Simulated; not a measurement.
# LuFe2O4, a composed functional: a self-consistent calculation at fixed positions

Program: an electronic-structure code (development build), plane waves with its own PAW datasets. The cell is strained, with displaced atoms. It was generated, and needn't be a real material.

## Input

Lengths are in Å, energies in eV and positions fractional. Keys for the starting density, mixing and convergence are left out.

```yaml
crystal:
  lattice:
    - [3.399621, 0.011099, -0.000372]
    - [-1.690198, 2.912147, -0.024057]
    - [-0.007319, -2.01369, 8.441477]
  atoms:
    - { symbol: Lu, position: [0.029409, 0.031648, 0.995749] }
    - { symbol: Fe, position: [0.200312, 0.424469, 0.644779] }
    - { symbol: Fe, position: [0.791581, 0.574993, 0.359035] }
    - { symbol: O, position: [0.094656, 0.247812, 0.39638] }
    - { symbol: O, position: [0.861028, 0.732883, 0.614351] }
    - { symbol: O, position: [0.267678, 0.572536, 0.877904] }
    - { symbol: O, position: [0.723234, 0.416406, 0.12219] }
kpoints:
  mp_grid: { grid: [6, 6, 2], shift: [0.5, 0.5, 0.5] }
magnetization:
  spin_polarized: false
scf:
  occupations: { method: gaussian, width: 0.0365 }
  lower_state_search: "off"
hamiltonian:
  pseudopotentials: { kind: paw }
  xc: { exchange: pbe, correlation: lda }
basis:
  ecutwfc: 420
```

## Result

- Free energy: -26135.6735 eV per cell, -3733.6676 eV per atom (its zero depends on the PAW datasets)
- Energy extrapolated to zero smearing: -26135.6695 eV per cell
- Valence electrons: 81
- k-points at the start of the run: 36
- Spin: not polarised

Electrons near each atom are the smooth valence density's integral over a sphere (radii in Å: Lu 1.40, Fe 1.40, O 0.95). The spheres may overlap, only waves up to 11 Å⁻¹ are summed, and the values aren't ionic charges.

| Atom | Electrons |
|---|---|
| Lu 1 | 23.25 |
| Fe 2 | 16.04 |
| Fe 3 | 15.97 |
| O 4 | 5.69 |
| O 5 | 5.68 |
| O 6 | 5.83 |
| O 7 | 5.79 |

Long-wave Fourier components of the smooth valence density, as its integral over the cell times exp(-iG·r), in electrons:

| h k l | d, Å | Re | Im |
|---|---|---|---|
| 0 0 1 | 8.425 | 4.01 | 1.15 |
| 0 0 2 | 4.212 | 16.7 | 1.06 |
| 1 0 0 | 2.923 | 28.3 | -2.10 |
| 1 -1 0 | 2.907 | 23.5 | 0.80 |
| 0 1 -1 | 2.904 | 24.0 | -3.25 |
| 1 0 -1 | 2.874 | -12.5 | -4.73 |
| 1 -1 1 | 2.858 | -10.9 | 0.51 |
| 0 1 0 | 2.832 | -11.5 | -3.60 |
| 0 0 3 | 2.808 | 34.3 | 0.23 |
| 0 1 -2 | 2.665 | 24.8 | -4.54 |
| 1 0 1 | 2.661 | 24.8 | -3.07 |
| 1 -1 -1 | 2.649 | 25.2 | -0.63 |
| 1 0 -2 | 2.554 | 21.1 | -3.85 |
| 1 -1 2 | 2.543 | 21.7 | 1.04 |

This state isn't known to be the ground state.
